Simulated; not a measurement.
# VN, PBE +U: a self-consistent calculation at fixed positions

Program: an electronic-structure code (development build), plane waves with its own PAW datasets. The cell is a known structure type with other elements put in, at an estimated volume. It was generated, and needn't be a real material.

## Input

Lengths are in Å, energies in eV and positions fractional. Keys for the starting density, mixing and convergence are left out.

```yaml
crystal:
  lattice:
    - [0.0, 2.09827382, 2.09827382]
    - [2.09827382, 0.0, 2.09827382]
    - [2.09827382, 2.09827382, 0.0]
  atoms:
    - { symbol: V, position: [0.0, 0.0, 0.0], spin: 2.0 }
    - { symbol: "N", position: [0.5, 0.5, 0.5] }
kpoints:
  mp_grid: { grid: [7, 7, 7], shift: [0.0, 0.0, 0.0] }
magnetization:
  spin_polarized: true
scf:
  occupations: { method: fermi_dirac }
hamiltonian:
  pseudopotentials: { kind: paw }
  xc: pbe
  hubbard:
    projectors: all-electron-ortho-atomic
    sites: [{ species: V, l: d, u_eff: 1.57 }]
basis:
  ecutwfc: 420
```

## Result

- Free energy: -3296.5964 eV per cell, -1648.2982 eV per atom (its zero depends on the PAW datasets)
- Energy extrapolated to zero smearing: -3296.5647 eV per cell
- Valence electrons: 18
- k-points at the start of the run: 20
- Spin: collinear
- Total spin moment of the cell: about 1.4 μB

Electrons near each atom are the smooth valence density's integral over a sphere (radii in Å: V 1.40, N 1.02). The spheres may overlap, only waves up to 11 Å⁻¹ are summed, and the values aren't ionic charges. The spin moments are the program's own, from other spheres that don't overlap.

| Atom | Electrons | Spin moment, μB |
|---|---|---|
| V 1 | 12.81 | 1.18 |
| N 2 | 5.03 | -0.05 |

Eigenvalues of the Hubbard occupation matrices (spin up; spin down):

- V 1 3d: 0.34 0.34 0.63 0.63 0.63; 0.19 0.19 0.19 0.25 0.25

Long-wave Fourier components of the smooth valence density, as its integral over the cell times exp(-iG·r), in electrons:

| h k l | d, Å | Re | Im |
|---|---|---|---|
| 0 0 1 | 2.423 | 4.21 | 0.00 |
| 0 1 0 | 2.423 | 4.21 | 0.00 |
| 1 0 0 | 2.423 | 4.21 | 0.00 |
| 1 1 1 | 2.423 | 4.21 | 0.00 |
| 0 1 1 | 2.098 | 8.28 | 0.00 |
| 1 0 1 | 2.098 | 8.28 | 0.00 |
| 1 1 0 | 2.098 | 8.28 | 0.00 |
| 0 1 -1 | 1.484 | 4.67 | 0.00 |
| 1 0 -1 | 1.484 | 4.67 | 0.00 |
| 1 1 2 | 1.484 | 4.67 | 0.00 |
| 1 -1 0 | 1.484 | 4.67 | 0.00 |
| 1 2 1 | 1.484 | 4.67 | 0.00 |
| 2 1 1 | 1.484 | 4.67 | 0.00 |
| 0 1 2 | 1.265 | 2.03 | 0.00 |

This state isn't known to be the ground state.
